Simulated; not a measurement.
# I6Tl2Pb2, a composed functional: a self-consistent calculation at fixed positions

Program: an electronic-structure code (development build), plane waves with its own PAW datasets. The cell is a crystal's, with a point defect. It was generated, and needn't be a real material. It carries a charge of +1 e.

## Input

Lengths are in Å, energies in eV and positions fractional. Keys for the starting density, mixing and convergence are left out.

```yaml
crystal:
  lattice:
    - [4.697277, -0.0747, -0.0151]
    - [2.468845, -7.403506, 0.009245]
    - [0.038712, 0.026757, -12.099337]
  atoms:
    - { symbol: I, position: [0.917436, 0.159715, 0.756587] }
    - { symbol: I, position: [0.038496, 0.850828, 0.251683] }
    - { symbol: Tl, position: [0.23332, 0.501186, 0.753819] }
    - { symbol: I, position: [0.711127, 0.520239, 0.247473] }
    - { symbol: I, position: [0.63937, 0.69843, 0.934682] }
    - { symbol: Tl, position: [0.31979, 0.286512, 0.451631] }
    - { symbol: I, position: [0.370557, 0.300794, 0.053531] }
    - { symbol: I, position: [0.617507, 0.717809, 0.561396] }
    - { symbol: Pb, position: [0.035498, 0.981561, 0.003729] }
    - { symbol: Pb, position: [0.944312, 0.02686, 0.501092] }
kpoints:
  mp_grid: { grid: [2, 1, 1], shift: [0, 0, 0] }
magnetization:
  spin_polarized: false
scf:
  occupations: { method: fermi_dirac }
hamiltonian:
  pseudopotentials: { kind: paw }
  xc: { preset: r2scan0, exx: 0.14 }
total_charge: 1
basis:
  ecutwfc: 500
```

## Result

The hybrid ran on the mesh above. Its free energy and density were then corrected to a 4×3×2 mesh, by adding the change that an r2SCAN run showed between the two meshes.

- Free energy: -91930.4867 eV per cell, -9193.0487 eV per atom (its zero depends on the PAW datasets)
- Valence electrons: 155
- k-points at the start of the run: 2
- Spin: not polarised

Electrons near each atom are the smooth valence density's integral over a sphere (radii in Å: I 1.40, Tl 1.40, Pb 1.40). The spheres may overlap, only waves up to 11 Å⁻¹ are summed, and the values aren't ionic charges.

| Atom | Electrons |
|---|---|
| I 1 | 15.05 |
| I 2 | 15.00 |
| Tl 3 | 11.10 |
| I 4 | 14.91 |
| I 5 | 15.06 |
| Tl 6 | 11.10 |
| I 7 | 14.99 |
| I 8 | 15.01 |
| Pb 9 | 11.74 |
| Pb 10 | 11.78 |

Long-wave Fourier components of the smooth valence density, as the integral over the cell of the density times exp(-iG·r), in electrons:

| h k l | d, Å | Re | Im |
|---|---|---|---|
| 0 0 1 | 12.099 | 4.75 | -0.67 |
| 0 1 0 | 7.363 | -0.54 | 4.85 |
| 0 1 -1 | 6.303 | -11.2 | -3.37 |
| 0 1 1 | 6.277 | 3.57 | 0.94 |
| 0 0 2 | 6.050 | 8.89 | -1.64 |
| 0 1 -2 | 4.685 | 20.2 | -1.52 |
| 0 1 2 | 4.664 | 16.0 | -1.14 |
| 1 1 0 | 4.516 | 15.0 | -5.91 |
| 1 0 0 | 4.432 | 9.83 | 9.02 |
| 1 1 1 | 4.237 | 7.61 | 0.36 |
| 1 1 -1 | 4.224 | -4.92 | 4.50 |
| 1 0 1 | 4.172 | -3.48 | -5.39 |
| 1 0 -1 | 4.152 | -2.05 | -4.83 |
| 0 0 3 | 4.033 | -1.81 | 8.71 |

This state isn't known to be the ground state.
